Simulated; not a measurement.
# Pb, r2SCAN: a self-consistent calculation at fixed positions

Program: an electronic-structure code (development build), plane waves with its own PAW datasets. The cell matches entry 1011119 of the Crystallography Open Database, at 1.015 times its volume per atom.

## Input

Lengths are in Å, energies in eV and positions fractional. Keys for the starting density, mixing and convergence are left out.

```yaml
crystal:
  lattice:
    - [0.0, 2.47744782, 2.47744782]
    - [2.47744782, 0.0, 2.47744782]
    - [2.47744782, 2.47744782, 0.0]
  atoms:
    - { symbol: Pb, position: [0.0, 0.0, 0.0] }
kpoints:
  mp_grid: { grid: [6, 6, 6], shift: [0.0, 0.0, 0.0] }
magnetization:
  spin_polarized: false
scf:
  occupations: { method: fermi_dirac }
  lower_state_search: "off"
hamiltonian:
  pseudopotentials: { kind: paw }
  xc: r2scan
basis:
  ecutwfc: 500
```

## Result

- Free energy: -11920.7709 eV per cell, -11920.7709 eV per atom (its zero depends on the PAW datasets)
- Energy extrapolated to zero smearing: -11920.7549 eV per cell
- Valence electrons: 14
- k-points at the start of the run: 16
- Spin: not polarised

Electrons near each atom are the smooth valence density's integral over a sphere (radii in Å: Pb 1.40). The spheres may overlap, only waves up to 11 Å⁻¹ are summed, and the values aren't ionic charges.

| Atom | Electrons |
|---|---|
| Pb 1 | 11.98 |

Long-wave Fourier components of the smooth valence density, as its integral over the cell times exp(-iG·r), in electrons:

| h k l | d, Å | Re | Im |
|---|---|---|---|
| 0 0 1 | 2.861 | 7.10 | 0.00 |
| 0 1 0 | 2.861 | 7.10 | 0.00 |
| 1 0 0 | 2.861 | 7.10 | 0.00 |
| 1 1 1 | 2.861 | 7.10 | 0.00 |
| 0 1 1 | 2.477 | 5.92 | 0.00 |
| 1 0 1 | 2.477 | 5.92 | 0.00 |
| 1 1 0 | 2.477 | 5.92 | 0.00 |
| 0 1 -1 | 1.752 | 3.31 | 0.00 |
| 1 0 -1 | 1.752 | 3.31 | 0.00 |
| 1 1 2 | 1.752 | 3.31 | 0.00 |
| 1 2 1 | 1.752 | 3.31 | 0.00 |
| 1 -1 0 | 1.752 | 3.31 | 0.00 |
| 2 1 1 | 1.752 | 3.31 | 0.00 |
| 0 1 2 | 1.494 | 2.24 | 0.00 |

This state isn't known to be the ground state.
